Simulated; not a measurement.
# Zn2FeCuS4, a composed functional: a self-consistent calculation at fixed positions

Program: an electronic-structure code (development build), plane waves with its own PAW datasets. The cell is a known structure type with other elements put in, at an estimated volume. It was generated, and needn't be a real material.

## Input

Lengths are in Å, energies in eV and positions fractional. Keys for the starting density, mixing and convergence are left out.

```yaml
crystal:
  lattice:
    - [0.0, 5.23356208, 0.0]
    - [5.23356208, 0.0, 0.0]
    - [2.61678104, 2.61678104, -5.16627151]
  atoms:
    - { symbol: Zn, position: [0.75, 0.25, 0.5] }
    - { symbol: Zn, position: [0.25, 0.75, 0.5] }
    - { symbol: Fe, position: [0.0, 0.0, 0.0] }
    - { symbol: Cu, position: [0.5, 0.5, 0.0] }
    - { symbol: S, position: [0.62745, 0.62745, 0.25288] }
    - { symbol: S, position: [0.37255, 0.88033, 0.74712] }
    - { symbol: S, position: [0.11967, 0.11967, 0.25288] }
    - { symbol: S, position: [0.88033, 0.37255, 0.74712] }
kpoints:
  mp_grid: { grid: [2, 2, 2], shift: [0, 0, 0] }
magnetization:
  spin_polarized: false
scf:
  occupations: { method: fermi_dirac }
hamiltonian:
  pseudopotentials: { kind: paw }
  xc: { preset: r2scan0, exx: 0.196 }
basis:
  ecutwfc: 500
```

## Result

The hybrid ran on the mesh above. Its free energy and density were then corrected to a 4×4×4 mesh, by adding the change that an r2SCAN run showed between the two meshes.

- Free energy: -21388.1925 eV per cell, -2673.5241 eV per atom (its zero depends on the PAW datasets)
- Valence electrons: 83
- k-points at the start of the run: 4
- Spin: not polarised

Electrons near each atom are the smooth valence density's integral over a sphere (radii in Å: Zn 1.40, Fe 1.40, Cu 1.40, S 1.32). The spheres may overlap, only waves up to 11 Å⁻¹ are summed, and the values aren't ionic charges.

| Atom | Electrons |
|---|---|
| Zn 1 | 11.75 |
| Zn 2 | 11.75 |
| Fe 3 | 15.86 |
| Cu 4 | 18.80 |
| S 5 | 5.58 |
| S 6 | 5.58 |
| S 7 | 5.58 |
| S 8 | 5.58 |

Long-wave Fourier components of the smooth valence density, as its integral over the cell times exp(-iG·r), in electrons:

| h k l | d, Å | Re | Im |
|---|---|---|---|
| 0 0 1 | 5.166 | 10.1 | 0.00 |
| 0 1 0 | 4.669 | -2.92 | 0.00 |
| 0 1 1 | 4.669 | -2.92 | 0.00 |
| 1 0 0 | 4.669 | -2.92 | 0.00 |
| 1 0 1 | 4.669 | -2.92 | 0.00 |
| 1 1 1 | 3.701 | 9.82 | 0.00 |
| 1 -1 0 | 3.701 | 9.82 | 0.00 |
| 1 1 0 | 3.009 | 42.9 | -10.6 |
| 1 1 2 | 3.009 | 42.9 | 10.6 |
| 1 -1 1 | 3.009 | 42.9 | -10.6 |
| 1 -1 -1 | 3.009 | 42.9 | 10.6 |
| 0 1 2 | 2.877 | -3.45 | 0.00 |
| 0 1 -1 | 2.877 | -3.45 | 0.00 |
| 1 0 2 | 2.877 | -3.45 | 0.00 |

This state isn't known to be the ground state.
